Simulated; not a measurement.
# Si4Pd4Ir4, PBEsol with spin-orbit coupling: a self-consistent calculation at fixed positions

Program: an electronic-structure code (development build), plane waves with its own PAW datasets. The cell is a known structure type with other elements put in, then strained and with its atoms displaced. It was generated, and needn't be a real material.

## Input

Lengths are in Å, energies in eV and positions fractional. Keys for the starting density, mixing and convergence are left out.

```yaml
crystal:
  lattice:
    - [-0.004182, 4.860116, 3.661074]
    - [0.003592, -4.867908, 3.671396]
    - [5.614184, -0.000594, -3.666686]
  atoms:
    - { symbol: Si, position: [0.669072, 0.303505, 0.915871] }
    - { symbol: Si, position: [0.348026, 0.750028, 0.058949] }
    - { symbol: Si, position: [0.436225, 0.552663, 0.509655] }
    - { symbol: Si, position: [0.0457, 0.925606, 0.45006] }
    - { symbol: Pd, position: [0.893922, 0.567244, 0.750693] }
    - { symbol: Pd, position: [0.807091, 0.11022, 0.252276] }
    - { symbol: Pd, position: [0.936915, 0.054054, 0.773983] }
    - { symbol: Pd, position: [0.286542, 0.124435, 0.216568] }
    - { symbol: Ir, position: [0.662169, 0.607286, 0.254768] }
    - { symbol: Ir, position: [0.362869, 0.382544, 0.747319] }
    - { symbol: Ir, position: [0.161615, 0.651492, 0.259699] }
    - { symbol: Ir, position: [0.394304, 0.922513, 0.763153] }
kpoints:
  mp_grid: { grid: [4, 4, 3], shift: [0.0, 0.5, 0.0] }
magnetization:
  noncollinear: true
  spin_orbit: true
scf:
  occupations: { method: fermi_dirac }
hamiltonian:
  pseudopotentials: { kind: paw_fr }
  xc: pbesol
basis:
  ecutwfc: 420
```

## Result

- Free energy: -77443.9455 eV per cell, -6453.6621 eV per atom (its zero depends on the PAW datasets)
- Energy extrapolated to zero smearing: -77443.8713 eV per cell
- Valence electrons: 156
- k-points at the start of the run: 24
- Spin: spinor wavefunctions, with every site's spin moment under 0.01 μB

Electrons near each atom are the smooth valence density's integral over a sphere (radii in Å: Si 1.40, Pd 1.40, Ir 1.40). The spheres may overlap, only waves up to 11 Å⁻¹ are summed, and the values aren't ionic charges.

| Atom | Electrons |
|---|---|
| Si 1 | 4.60 |
| Si 2 | 4.17 |
| Si 3 | 4.04 |
| Si 4 | 4.56 |
| Pd 5 | 17.17 |
| Pd 6 | 17.17 |
| Pd 7 | 17.17 |
| Pd 8 | 17.31 |
| Ir 9 | 16.12 |
| Ir 10 | 16.29 |
| Ir 11 | 16.36 |
| Ir 12 | 16.19 |

Long-wave Fourier components of the smooth valence density, as its integral over the cell times exp(-iG·r), in electrons:

| h k l | d, Å | Re | Im |
|---|---|---|---|
| 0 0 1 | 5.614 | 4.68 | -0.12 |
| 0 1 0 | 5.198 | 5.26 | 0.00 |
| 0 1 -1 | 5.194 | 1.81 | -2.29 |
| 1 0 -1 | 5.190 | -3.65 | -3.83 |
| 1 0 0 | 5.185 | 5.38 | -5.93 |
| 1 -1 0 | 4.864 | 6.48 | -6.81 |
| 1 -1 -1 | 3.679 | -4.75 | -3.16 |
| 1 -1 1 | 3.673 | 0.14 | -0.04 |
| 1 1 -1 | 3.666 | -1.62 | 4.67 |
| 0 1 1 | 3.156 | 5.94 | -5.64 |
| 1 0 -2 | 3.154 | -1.23 | -3.89 |
| 0 1 -2 | 3.153 | -1.64 | 1.81 |
| 1 0 1 | 3.151 | 0.22 | 2.24 |
| 1 1 -2 | 3.070 | 6.31 | -6.55 |

This state isn't known to be the ground state.
